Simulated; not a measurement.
# Se2InRb, r2SCAN: a self-consistent calculation at fixed positions

Program: an electronic-structure code (development build), plane waves with its own PAW datasets. The cell is a known structure type with other elements put in, at an estimated volume. It was generated, and needn't be a real material.

## Input

Lengths are in Å, energies in eV and positions fractional. Keys for the starting density, mixing and convergence are left out.

```yaml
crystal:
  lattice:
    - [4.358149, 0.0, 0.0]
    - [-2.179074, 3.774269, 0.0]
    - [-2.179074, 1.25809, 7.895415]
  atoms:
    - { symbol: Se, position: [0.23421, 0.76579, 0.70263] }
    - { symbol: Se, position: [0.76579, 0.23421, 0.29737] }
    - { symbol: In, position: [0.5, 0.5, 0.5] }
    - { symbol: Rb, position: [0.0, 0.0, 0.0] }
kpoints:
  mp_grid: { grid: [5, 5, 3], shift: [0.0, 0.0, 0.0] }
magnetization:
  spin_polarized: false
scf:
  occupations: { method: methfessel_paxton, width: 0.0524 }
  lower_state_search: "off"
hamiltonian:
  pseudopotentials: { kind: paw }
  xc: r2scan
basis:
  ecutwfc: 500
```

## Result

- Free energy: -19849.8068 eV per cell, -4962.4517 eV per atom (its zero depends on the PAW datasets)
- Energy extrapolated to zero smearing: -19849.8068 eV per cell
- Valence electrons: 54
- k-points at the start of the run: 24
- Spin: not polarised

Electrons near each atom are the smooth valence density's integral over a sphere (radii in Å: Se 1.40, In 1.40, Rb 1.40). The spheres may overlap, only waves up to 11 Å⁻¹ are summed, and the values aren't ionic charges.

| Atom | Electrons |
|---|---|
| Se 1 | 14.92 |
| Se 2 | 14.92 |
| In 3 | 11.07 |
| Rb 4 | 7.47 |

Long-wave Fourier components of the smooth valence density, as the integral over the cell of the density times exp(-iG·r), in electrons:

| h k l | d, Å | Re | Im |
|---|---|---|---|
| 0 0 1 | 7.895 | -12.8 | 0.00 |
| 0 0 2 | 3.948 | -6.46 | 0.00 |
| 1 0 0 | 3.727 | -1.05 | 0.00 |
| 1 -1 -1 | 3.727 | -1.05 | 0.00 |
| 0 1 0 | 3.727 | -1.05 | 0.00 |
| 1 0 -1 | 3.596 | -10.2 | 0.00 |
| 0 1 1 | 3.596 | -10.2 | 0.00 |
| 1 -1 0 | 3.596 | -10.2 | 0.00 |
| 1 0 1 | 3.183 | 33.3 | 0.00 |
| 0 1 -1 | 3.183 | 33.3 | 0.00 |
| 1 -1 -2 | 3.183 | 33.3 | 0.00 |
| 0 1 2 | 2.952 | 6.95 | 0.00 |
| 1 0 -2 | 2.952 | 6.95 | 0.00 |
| 1 -1 1 | 2.952 | 6.95 | 0.00 |

This state isn't known to be the ground state.
